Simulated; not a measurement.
# LuF3Co, PBE: a self-consistent calculation at fixed positions

Program: an electronic-structure code (development build), plane waves with its own PAW datasets. The cell is a known structure type with other elements put in, then strained and with its atoms displaced. It was generated, and needn't be a real material.

## Input

Lengths are in Å, energies in eV and positions fractional. Keys for the starting density, mixing and convergence are left out.

```yaml
crystal:
  lattice:
    - [3.88146, -0.042269, -0.052567]
    - [-0.042269, 3.814468, 0.016812]
    - [-0.052567, 0.016812, 3.883925]
  atoms:
    - { symbol: Lu, position: [0.005636, 0.004643, 0.99946] }
    - { symbol: F, position: [0.004139, 0.499638, 0.503831] }
    - { symbol: F, position: [0.48685, 0.992408, 0.507682] }
    - { symbol: F, position: [0.5006, 0.492032, 0.9936] }
    - { symbol: Co, position: [0.508847, 0.470482, 0.508347] }
kpoints:
  mp_grid: { grid: [5, 5, 5], shift: [0.5, 0.5, 0.5] }
magnetization:
  spin_polarized: false
scf:
  occupations: { method: methfessel_paxton, width: 0.0274 }
hamiltonian:
  pseudopotentials: { kind: paw }
  xc: pbe
basis:
  ecutwfc: 420
```

## Result

- Free energy: -22281.8302 eV per cell, -4456.3660 eV per atom (its zero depends on the PAW datasets)
- Energy extrapolated to zero smearing: -22281.8300 eV per cell
- Valence electrons: 63
- k-points at the start of the run: 63
- Spin: not polarised

Electrons near each atom are the smooth valence density's integral over a sphere (radii in Å: Lu 1.40, F 0.96, Co 1.39). The spheres may overlap, only waves up to 11 Å⁻¹ are summed, and the values aren't ionic charges.

| Atom | Electrons |
|---|---|
| Lu 1 | 22.67 |
| F 2 | 6.75 |
| F 3 | 6.78 |
| F 4 | 6.75 |
| Co 5 | 17.78 |

Long-wave Fourier components of the smooth valence density, as its integral over the cell times exp(-iG·r), in electrons:

| h k l | d, Å | Re | Im |
|---|---|---|---|
| 0 0 1 | 3.883 | -0.64 | 1.48 |
| 1 0 0 | 3.880 | -0.64 | -0.53 |
| 0 1 0 | 3.814 | -0.49 | -3.18 |
| 1 0 -1 | 2.782 | 23.3 | 0.23 |
| 1 -1 0 | 2.750 | 22.8 | -3.31 |
| 0 1 1 | 2.732 | 23.0 | 0.61 |
| 0 1 -1 | 2.710 | 22.7 | 1.90 |
| 1 0 1 | 2.708 | 22.9 | -1.57 |
| 1 1 0 | 2.691 | 22.8 | 0.21 |
| 1 -1 -1 | 2.271 | 17.0 | 1.82 |
| 1 1 -1 | 2.225 | 16.6 | -2.06 |
| 1 -1 1 | 2.218 | 16.9 | 2.67 |
| 1 1 1 | 2.198 | 16.3 | -1.12 |
| 0 0 2 | 1.941 | 33.1 | -1.16 |

This state isn't known to be the ground state.
